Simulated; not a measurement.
# Cu2Ce2Sn2Na4Cd2Pb2, a composed functional: a self-consistent calculation at fixed positions

Program: an electronic-structure code (development build), plane waves with its own PAW datasets. The cell is a stack of two films. It was generated, and needn't be a real material.

## Input

Lengths are in Å, energies in eV and positions fractional. Keys for the starting density, mixing and convergence are left out.

```yaml
crystal:
  lattice:
    - [4.959011, -0.022555, -0.001842]
    - [2.499037, -4.466254, -0.007029]
    - [-0.006387, 0.024452, 17.258819]
  atoms:
    - { symbol: Cu, position: [0.491309, 0.35964, 0.063464] }
    - { symbol: Cu, position: [0.649702, 0.660776, 0.257078] }
    - { symbol: Ce, position: [0.071735, 0.050989, 0.374936] }
    - { symbol: Ce, position: [0.025035, 0.053403, 0.138605] }
    - { symbol: Sn, position: [0.385987, 0.400808, 0.247379] }
    - { symbol: Sn, position: [0.714341, 0.749986, 0.069134] }
    - { symbol: Na, position: [0.670146, 0.626921, 0.647824] }
    - { symbol: Na, position: [0.964403, 0.975408, 0.928802] }
    - { symbol: Cd, position: [0.554131, 0.691383, 0.464985] }
    - { symbol: Cd, position: [0.887348, 0.049763, 0.732097] }
    - { symbol: Pb, position: [0.893683, 0.047105, 0.525438] }
    - { symbol: Pb, position: [0.19738, 0.356094, 0.797594] }
    - { symbol: Na, position: [0.348428, 0.279211, 0.570215] }
    - { symbol: Na, position: [0.655631, 0.678467, 0.895684] }
kpoints:
  mp_grid: { grid: [4, 4, 1], shift: [0.5, 0.0, 0.0] }
magnetization:
  spin_polarized: false
scf:
  occupations: { method: fermi_dirac }
  lower_state_search: "off"
hamiltonian:
  pseudopotentials: { kind: paw }
  xc:
    exchange: { pbe: { weight: 1.0, kappa: 0.461, mu: 0.2251 } }
    correlation: pbe
basis:
  ecutwfc: 420
```

## Result

- Free energy: -84626.2995 eV per cell, -6044.7357 eV per atom (its zero depends on the PAW datasets)
- Energy extrapolated to zero smearing: -84626.0195 eV per cell
- Valence electrons: 194
- k-points at the start of the run: 8
- Spin: not polarised

Electrons near each atom are the smooth valence density's integral over a sphere (radii in Å: Cu 1.40, Ce 1.40, Sn 1.40, Na 1.40, Cd 1.40, Pb 1.40). The spheres may overlap, only waves up to 11 Å⁻¹ are summed, and the values aren't ionic charges.

| Atom | Electrons |
|---|---|
| Cu 1 | 18.36 |
| Cu 2 | 18.41 |
| Ce 3 | 9.39 |
| Ce 4 | 9.34 |
| Sn 5 | 12.32 |
| Sn 6 | 12.35 |
| Na 7 | 8.28 |
| Na 8 | 8.28 |
| Cd 9 | 18.87 |
| Cd 10 | 18.68 |
| Pb 11 | 12.28 |
| Pb 12 | 12.04 |
| Na 13 | 8.47 |
| Na 14 | 8.32 |

Long-wave Fourier components of the smooth valence density, as its integral over the cell times exp(-iG·r), in electrons:

| h k l | d, Å | Re | Im |
|---|---|---|---|
| 0 0 1 | 17.259 | -0.78 | -12.0 |
| 0 0 2 | 8.629 | -1.08 | -14.5 |
| 0 0 3 | 5.753 | -13.3 | -13.1 |
| 0 1 0 | 4.455 | -3.32 | 6.04 |
| 1 1 0 | 4.349 | 18.6 | -11.0 |
| 1 0 0 | 4.317 | -19.5 | 32.7 |
| 0 1 -1 | 4.316 | -23.4 | -26.7 |
| 0 0 4 | 4.315 | 31.6 | -14.8 |
| 0 1 1 | 4.311 | 5.64 | 13.3 |
| 1 1 -1 | 4.220 | 9.96 | 21.9 |
| 1 1 1 | 4.216 | -18.6 | 21.3 |
| 1 0 1 | 4.188 | -1.90 | 32.5 |
| 1 0 -1 | 4.187 | 0.05 | -28.9 |
| 0 1 -2 | 3.963 | 21.3 | 4.71 |

This state isn't known to be the ground state.
